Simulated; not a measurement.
# Cr2O2Br2, a composed functional: a self-consistent calculation at fixed positions

Program: an electronic-structure code (development build), plane waves with its own PAW datasets. The cell is disordered. It was generated, and needn't be a real material.

## Input

Lengths are in Å, energies in eV and positions fractional. Keys for the starting density, mixing and convergence are left out.

```yaml
crystal:
  lattice:
    - [4.38988, -1.196487, 0.756054]
    - [0.92588, 4.786356, -0.520671]
    - [-0.860881, -0.359516, 4.914088]
  atoms:
    - { symbol: Cr, position: [0.893532, 0.6432, 0.397805] }
    - { symbol: Cr, position: [0.882045, 0.068611, 0.053934] }
    - { symbol: O, position: [0.58801, 0.014972, 0.630634] }
    - { symbol: O, position: [0.3764, 0.458476, 0.278693] }
    - { symbol: Br, position: [0.14739, 0.204062, 0.582525] }
    - { symbol: Br, position: [0.601996, 0.516881, 0.870677] }
kpoints:
  mp_grid: { grid: [4, 4, 4], shift: [0.0, 0.0, 0.0] }
magnetization:
  spin_polarized: false
scf:
  occupations: { method: fermi_dirac }
  lower_state_search: "off"
hamiltonian:
  pseudopotentials: { kind: paw }
  xc: { exchange: rpbe, correlation: vwn5 }
basis:
  ecutwfc: 420
```

## Result

- Free energy: -13618.3437 eV per cell, -2269.7239 eV per atom (its zero depends on the PAW datasets)
- Energy extrapolated to zero smearing: -13618.1379 eV per cell
- Valence electrons: 54
- k-points at the start of the run: 36
- Spin: not polarised

Electrons near each atom are the smooth valence density's integral over a sphere (radii in Å: Cr 1.40, O 0.95, Br 1.40). The spheres may overlap, only waves up to 11 Å⁻¹ are summed, and the values aren't ionic charges.

| Atom | Electrons |
|---|---|
| Cr 1 | 12.70 |
| Cr 2 | 12.69 |
| O 3 | 5.42 |
| O 4 | 5.43 |
| Br 5 | 6.05 |
| Br 6 | 6.03 |

Long-wave Fourier components of the smooth valence density, as its integral over the cell times exp(-iG·r), in electrons:

| h k l | d, Å | Re | Im |
|---|---|---|---|
| 0 0 1 | 4.894 | -3.92 | -6.21 |
| 0 1 0 | 4.777 | 0.03 | -1.74 |
| 1 0 0 | 4.593 | 8.05 | 13.0 |
| 0 1 -1 | 3.837 | 3.93 | -13.6 |
| 1 -1 0 | 3.470 | 10.1 | 3.26 |
| 1 0 -1 | 3.354 | -0.20 | 11.7 |
| 1 0 1 | 3.344 | 1.13 | -3.71 |
| 1 1 0 | 3.172 | -1.11 | 7.18 |
| 0 1 1 | 3.112 | 11.2 | 0.09 |
| 1 -1 1 | 3.051 | 3.40 | 7.15 |
| 1 1 -1 | 2.849 | 13.3 | 0.82 |
| 1 -1 -1 | 2.652 | 6.06 | 16.2 |
| 1 1 1 | 2.507 | 22.7 | -2.41 |
| 0 0 2 | 2.447 | 5.49 | 0.56 |

This state isn't known to be the ground state.
